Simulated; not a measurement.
# Yb2In4P4, PBE: a self-consistent calculation at fixed positions

Program: an electronic-structure code (development build), plane waves with its own PAW datasets. The cell is a known structure type with other elements put in, then strained and with its atoms displaced. It was generated, and needn't be a real material.

## Input

Lengths are in Å, energies in eV and positions fractional. Keys for the starting density, mixing and convergence are left out.

```yaml
crystal:
  lattice:
    - [2.049362, 3.447979, 0.104268]
    - [-2.128265, 3.493534, 0.194337]
    - [-0.389837, 0.74618, 16.7457]
  atoms:
    - { symbol: Yb, position: [0.982667, 0.01494, 0.509758] }
    - { symbol: Yb, position: [0.929704, 0.009062, 0.010864] }
    - { symbol: In, position: [0.58949, 0.690854, 0.329639] }
    - { symbol: In, position: [0.35398, 0.309694, 0.847463] }
    - { symbol: In, position: [0.711223, 0.543663, 0.165379] }
    - { symbol: In, position: [0.411877, 0.296329, 0.658495] }
    - { symbol: P, position: [0.340935, 0.251433, 0.395883] }
    - { symbol: P, position: [0.64802, 0.661077, 0.889509] }
    - { symbol: P, position: [0.282868, 0.36321, 0.099891] }
    - { symbol: P, position: [0.704126, 0.685918, 0.591087] }
kpoints:
  mp_grid: { grid: [5, 5, 1], shift: [0.0, 0.0, 0.0] }
magnetization:
  spin_polarized: false
scf:
  occupations: { method: fermi_dirac }
  lower_state_search: "off"
hamiltonian:
  pseudopotentials: { kind: paw }
  xc: pbe
basis:
  ecutwfc: 420
```

## Result

- Free energy: -53007.5124 eV per cell, -5300.7512 eV per atom (its zero depends on the PAW datasets)
- Energy extrapolated to zero smearing: -53007.4361 eV per cell
- Valence electrons: 120
- k-points at the start of the run: 13
- Spin: not polarised

Electrons near each atom are the smooth valence density's integral over a sphere (radii in Å: Yb 1.40, In 1.40, P 1.39). The spheres may overlap, only waves up to 11 Å⁻¹ are summed, and the values aren't ionic charges.

| Atom | Electrons |
|---|---|
| Yb 1 | 22.22 |
| Yb 2 | 22.10 |
| In 3 | 11.54 |
| In 4 | 11.63 |
| In 5 | 11.64 |
| In 6 | 11.51 |
| P 7 | 4.63 |
| P 8 | 4.70 |
| P 9 | 4.80 |
| P 10 | 4.77 |

Long-wave Fourier components of the smooth valence density, as its integral over the cell times exp(-iG·r), in electrons:

| h k l | d, Å | Re | Im |
|---|---|---|---|
| 0 0 1 | 16.687 | 0.45 | -1.27 |
| 0 0 2 | 8.343 | 28.6 | -5.48 |
| 0 0 3 | 5.562 | -0.87 | 4.41 |
| 0 0 4 | 4.172 | 5.00 | -10.9 |
| 0 1 0 | 3.605 | 14.7 | -8.67 |
| 0 1 1 | 3.585 | 12.6 | 2.79 |
| 1 0 0 | 3.544 | 8.06 | 11.1 |
| 1 0 1 | 3.472 | 17.4 | 2.97 |
| 0 1 -1 | 3.465 | -21.7 | -6.52 |
| 1 0 -1 | 3.461 | -13.7 | 7.81 |
| 1 1 0 | 3.460 | 19.4 | 5.07 |
| 1 1 1 | 3.448 | -23.3 | 2.59 |
| 0 1 2 | 3.414 | 37.2 | -1.65 |
| 0 0 5 | 3.337 | -2.80 | -2.57 |

This state isn't known to be the ground state.
